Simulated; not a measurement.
# Sc2Ru2, a composed functional: a self-consistent calculation at fixed positions

Program: an electronic-structure code (development build), plane waves with its own PAW datasets. The cell is strained, with displaced atoms. It was generated, and needn't be a real material.

## Input

Lengths are in Å, energies in eV and positions fractional. Keys for the starting density, mixing and convergence are left out.

```yaml
crystal:
  lattice:
    - [3.108452, 0.103506, -3.238206]
    - [0.071719, 3.316032, -0.031788]
    - [3.197534, 0.039931, 3.327289]
  atoms:
    - { symbol: Sc, position: [0.005931, 0.502363, 0.48845] }
    - { symbol: Sc, position: [0.495279, 0.51338, 0.001222] }
    - { symbol: Ru, position: [0.995323, 0.995976, 0.010678], spin: 2.0 }
    - { symbol: Ru, position: [0.518432, 0.009771, 0.481313], spin: 2.0 }
kpoints:
  mp_grid: { grid: [2, 3, 2], shift: [0, 0, 0] }
magnetization:
  spin_polarized: true
scf:
  occupations: { method: fermi_dirac }
hamiltonian:
  pseudopotentials: { kind: paw }
  xc: { exchange: pbe, correlation: pbe, exx: { coeff: 0.136 } }
basis:
  ecutwfc: 420
```

## Result

The hybrid ran on the mesh above. Its free energy and density were then corrected to a 4×5×4 mesh, by adding the change that a PBE run showed between the two meshes.

- Free energy: -16032.8757 eV per cell, -4008.2189 eV per atom (its zero depends on the PAW datasets)
- Valence electrons: 54
- k-points at the start of the run: 8
- Spin: collinear, with every site's spin moment under 0.01 μB

Electrons near each atom are the smooth valence density's integral over a sphere (radii in Å: Sc 1.40, Ru 1.40). The spheres may overlap, only waves up to 11 Å⁻¹ are summed, and the values aren't ionic charges.

| Atom | Electrons |
|---|---|
| Sc 1 | 9.74 |
| Sc 2 | 9.74 |
| Ru 3 | 15.15 |
| Ru 4 | 15.15 |

Long-wave Fourier components of the smooth valence density, as its integral over the cell times exp(-iG·r), in electrons:

| h k l | d, Å | Re | Im |
|---|---|---|---|
| 0 0 1 | 4.610 | 0.08 | -3.06 |
| 1 0 0 | 4.482 | 0.08 | 1.29 |
| 0 1 0 | 3.313 | 7.46 | 0.30 |
| 1 0 -1 | 3.281 | 7.07 | -0.93 |
| 1 0 1 | 3.150 | 7.06 | -0.75 |
| 1 1 0 | 2.724 | 0.12 | 2.02 |
| 0 1 1 | 2.714 | 0.02 | 0.01 |
| 0 1 -1 | 2.667 | 0.09 | 2.26 |
| 1 -1 0 | 2.608 | -0.02 | 1.23 |
| 1 1 -1 | 2.355 | 24.2 | -2.09 |
| 1 1 1 | 2.336 | 24.4 | -0.73 |
| 1 -1 -1 | 2.308 | 23.8 | -0.59 |
| 0 0 2 | 2.305 | 23.7 | 1.33 |
| 2 0 0 | 2.241 | 22.8 | -1.25 |

This state isn't known to be the ground state.
